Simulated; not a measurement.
# CaTb2F12, PBE: a self-consistent calculation at fixed positions

Program: an electronic-structure code (development build), plane waves with its own PAW datasets. The cell is a crystal's, with a point defect. It was generated, and needn't be a real material.

## Input

Lengths are in Å, energies in eV and positions fractional. Keys for the starting density, mixing and convergence are left out.

```yaml
crystal:
  lattice:
    - [5.287439, 0.0114, 0.066051]
    - [0.0114, 5.297121, 0.036551]
    - [0.096646, 0.053481, 7.640592]
  atoms:
    - { symbol: Ca, position: [0.984188, 0.013442, 0.004547] }
    - { symbol: Tb, position: [0.508399, 0.498387, 0.753678] }
    - { symbol: Tb, position: [0.491281, 0.503721, 0.246731] }
    - { symbol: F, position: [0.209216, 0.256213, 0.322911] }
    - { symbol: F, position: [0.743719, 0.207552, 0.824062] }
    - { symbol: F, position: [0.773896, 0.742333, 0.323056] }
    - { symbol: F, position: [0.243281, 0.777449, 0.80836] }
    - { symbol: F, position: [0.798225, 0.742558, 0.680422] }
    - { symbol: F, position: [0.252792, 0.785294, 0.187008] }
    - { symbol: F, position: [0.236546, 0.263597, 0.681819] }
    - { symbol: F, position: [0.74554, 0.19832, 0.18483] }
    - { symbol: F, position: [0.340596, 0.670744, 0.505044] }
    - { symbol: F, position: [0.322731, 0.354901, 0.00281] }
    - { symbol: F, position: [0.656397, 0.32507, 0.495888] }
    - { symbol: F, position: [0.663987, 0.65096, 0.988037] }
kpoints:
  mp_grid: { grid: [4, 4, 3], shift: [0.0, 0.0, 0.5] }
magnetization:
  spin_polarized: false
scf:
  occupations: { method: fermi_dirac }
  lower_state_search: "off"
hamiltonian:
  pseudopotentials: { kind: paw }
  xc: pbe
basis:
  ecutwfc: 420
```

## Result

- Free energy: -31402.0012 eV per cell, -2093.4667 eV per atom (its zero depends on the PAW datasets)
- Energy extrapolated to zero smearing: -31401.2279 eV per cell
- Valence electrons: 132
- k-points at the start of the run: 26
- Spin: not polarised

Electrons near each atom are the smooth valence density's integral over a sphere (radii in Å: Ca 1.40, Tb 1.40, F 0.96). The spheres may overlap, only waves up to 11 Å⁻¹ are summed, and the values aren't ionic charges.

| Atom | Electrons |
|---|---|
| Ca 1 | 8.52 |
| Tb 2 | 17.30 |
| Tb 3 | 17.19 |
| F 4 | 6.57 |
| F 5 | 6.71 |
| F 6 | 6.57 |
| F 7 | 6.65 |
| F 8 | 6.56 |
| F 9 | 6.69 |
| F 10 | 6.60 |
| F 11 | 6.69 |
| F 12 | 6.58 |
| F 13 | 6.71 |
| F 14 | 6.58 |
| F 15 | 6.71 |

Long-wave Fourier components of the smooth valence density, as its integral over the cell times exp(-iG·r), in electrons:

| h k l | d, Å | Re | Im |
|---|---|---|---|
| 0 0 1 | 7.638 | 8.43 | 0.24 |
| 0 1 0 | 5.297 | -32.0 | -0.09 |
| 1 0 0 | 5.286 | -31.6 | 0.30 |
| 1 0 1 | 4.399 | 3.87 | 0.94 |
| 0 1 1 | 4.381 | 7.28 | -2.32 |
| 0 1 -1 | 4.325 | 8.26 | 0.35 |
| 1 0 -1 | 4.297 | 6.03 | 1.36 |
| 0 0 2 | 3.819 | -27.6 | 0.89 |
| 1 1 0 | 3.749 | 39.5 | 2.65 |
| 1 -1 0 | 3.734 | 38.4 | 2.30 |
| 1 1 1 | 3.403 | 8.35 | -0.07 |
| 1 -1 1 | 3.365 | 8.44 | 2.57 |
| 1 -1 -1 | 3.344 | 1.65 | 2.14 |
| 1 1 -1 | 3.329 | 9.74 | 0.45 |

This state isn't known to be the ground state.
